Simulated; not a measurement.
# Zr6Cl4Ge6, r2SCAN: a self-consistent calculation at fixed positions

Program: an electronic-structure code (development build), plane waves with its own PAW datasets. The cell is a known structure type with other elements put in, then strained and with its atoms displaced. It was generated, and needn't be a real material.

## Input

Lengths are in Å, energies in eV and positions fractional. Keys for the starting density, mixing and convergence are left out.

```yaml
crystal:
  lattice:
    - [-0.001743, 4.05574, 0.000102]
    - [8.523246, -2.03153, -0.001409]
    - [1.45699, -0.000878, -10.035327]
  atoms:
    - { symbol: Zr, position: [0.39409, 0.76121, 0.489596] }
    - { symbol: Zr, position: [0.627122, 0.233595, 0.520948] }
    - { symbol: Zr, position: [0.659122, 0.36305, 0.849166] }
    - { symbol: Zr, position: [0.306065, 0.641615, 0.132535] }
    - { symbol: Zr, position: [0.469644, 0.945368, 0.827884] }
    - { symbol: Zr, position: [0.565762, 0.058019, 0.168285] }
    - { symbol: Cl, position: [0.779107, 0.562065, 0.622091] }
    - { symbol: Cl, position: [0.2323, 0.449795, 0.374957] }
    - { symbol: Ge, position: [0.067468, 0.133519, 0.949503] }
    - { symbol: Ge, position: [0.933259, 0.851836, 0.046318] }
    - { symbol: Cl, position: [0.288565, 0.589839, 0.86651] }
    - { symbol: Cl, position: [0.685621, 0.399697, 0.113836] }
    - { symbol: Ge, position: [0.99957, 0.960347, 0.632129] }
    - { symbol: Ge, position: [0.052084, 0.046566, 0.392329] }
    - { symbol: Ge, position: [0.069897, 0.175991, 0.721676] }
    - { symbol: Ge, position: [0.885051, 0.806896, 0.28542] }
kpoints:
  mp_grid: { grid: [5, 2, 2], shift: [0.0, 0.0, 0.0] }
magnetization:
  spin_polarized: false
scf:
  occupations: { method: fermi_dirac }
  lower_state_search: "off"
hamiltonian:
  pseudopotentials: { kind: paw }
  xc: r2scan
basis:
  ecutwfc: 500
```

## Result

- Free energy: -55334.0225 eV per cell, -3458.3764 eV per atom (its zero depends on the PAW datasets)
- Energy extrapolated to zero smearing: -55333.8955 eV per cell
- Valence electrons: 184
- k-points at the start of the run: 12
- Spin: not polarised

Electrons near each atom are the smooth valence density's integral over a sphere (radii in Å: Zr 1.40, Cl 1.28, Ge 1.40). The spheres may overlap, only waves up to 11 Å⁻¹ are summed, and the values aren't ionic charges.

| Atom | Electrons |
|---|---|
| Zr 1 | 9.80 |
| Zr 2 | 9.81 |
| Zr 3 | 9.84 |
| Zr 4 | 9.86 |
| Zr 5 | 9.90 |
| Zr 6 | 9.84 |
| Cl 7 | 6.27 |
| Cl 8 | 6.24 |
| Ge 9 | 13.32 |
| Ge 10 | 13.26 |
| Cl 11 | 6.26 |
| Cl 12 | 6.26 |
| Ge 13 | 13.34 |
| Ge 14 | 13.09 |
| Ge 15 | 13.53 |
| Ge 16 | 13.20 |

Long-wave Fourier components of the smooth valence density, as its integral over the cell times exp(-iG·r), in electrons:

| h k l | d, Å | Re | Im |
|---|---|---|---|
| 0 0 1 | 10.035 | 3.29 | 4.11 |
| 0 1 0 | 8.434 | 38.6 | 0.91 |
| 0 1 1 | 6.969 | 20.4 | 3.11 |
| 0 1 -1 | 6.043 | -28.2 | -1.84 |
| 0 0 2 | 5.018 | 3.47 | -0.48 |
| 0 1 2 | 4.614 | 10.2 | 0.54 |
| 0 2 0 | 4.217 | 3.92 | -3.91 |
| 0 2 1 | 4.104 | 6.02 | 5.39 |
| 0 1 -2 | 4.063 | -9.80 | 0.87 |
| 1 -1 0 | 3.944 | 27.2 | -0.83 |
| 1 0 0 | 3.943 | 26.1 | 0.38 |
| 1 -1 -1 | 3.714 | -1.76 | 0.00 |
| 1 0 1 | 3.712 | 1.67 | 3.13 |
| 0 2 -1 | 3.702 | -4.30 | -2.23 |

This state isn't known to be the ground state.
